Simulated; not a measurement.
# IrGa2Li, r2SCAN: a self-consistent calculation at fixed positions

Program: an electronic-structure code (development build), plane waves with its own PAW datasets. The cell is a known structure type with other elements put in, then strained and with its atoms displaced. It was generated, and needn't be a real material.

## Input

Lengths are in Å, energies in eV and positions fractional. Keys for the starting density, mixing and convergence are left out.

```yaml
crystal:
  lattice:
    - [-0.016551, 3.065833, 3.069867]
    - [3.051072, -0.018035, 3.071351]
    - [3.039909, 3.056154, -0.006872]
  atoms:
    - { symbol: Ir, position: [0.490665, 0.494288, 0.508313] }
    - { symbol: Ga, position: [0.275035, 0.236625, 0.238745] }
    - { symbol: Ga, position: [0.748981, 0.773306, 0.729675] }
    - { symbol: Li, position: [0.991235, 0.989141, 0.99113] }
kpoints:
  mp_grid: { grid: [5, 5, 5], shift: [0.0, 0.5, 0.0] }
magnetization:
  spin_polarized: false
scf:
  occupations: { method: fermi_dirac }
  lower_state_search: "off"
hamiltonian:
  pseudopotentials: { kind: paw }
  xc: r2scan
basis:
  ecutwfc: 500
```

## Result

- Free energy: -19736.4153 eV per cell, -4934.1038 eV per atom (its zero depends on the PAW datasets)
- Energy extrapolated to zero smearing: -19736.3870 eV per cell
- Valence electrons: 46
- k-points at the start of the run: 63
- Spin: not polarised

Electrons near each atom are the smooth valence density's integral over a sphere (radii in Å: Ir 1.40, Ga 1.40, Li 1.40). The spheres may overlap, only waves up to 11 Å⁻¹ are summed, and the values aren't ionic charges.

| Atom | Electrons |
|---|---|
| Ir 1 | 16.14 |
| Ga 2 | 12.13 |
| Ga 3 | 12.13 |
| Li 4 | 3.03 |

Long-wave Fourier components of the smooth valence density, as its integral over the cell times exp(-iG·r), in electrons:

| h k l | d, Å | Re | Im |
|---|---|---|---|
| 0 1 0 | 3.552 | -7.27 | -0.35 |
| 1 0 0 | 3.550 | -11.1 | -0.45 |
| 0 0 1 | 3.535 | -10.1 | 0.68 |
| 1 1 1 | 3.524 | -9.61 | -0.12 |
| 1 1 0 | 3.074 | -6.21 | 3.19 |
| 1 0 1 | 3.070 | -6.16 | -0.16 |
| 0 1 1 | 3.054 | -6.17 | -1.18 |
| 0 1 -1 | 2.175 | 22.5 | -1.31 |
| 1 -1 0 | 2.175 | 22.5 | -0.52 |
| 2 1 1 | 2.169 | 22.6 | -0.21 |
| 1 0 -1 | 2.168 | 22.5 | -1.85 |
| 1 2 1 | 2.164 | 22.5 | 0.32 |
| 1 1 2 | 2.155 | 22.5 | 1.64 |
| 1 -1 1 | 1.856 | -6.35 | 0.04 |

This state isn't known to be the ground state.
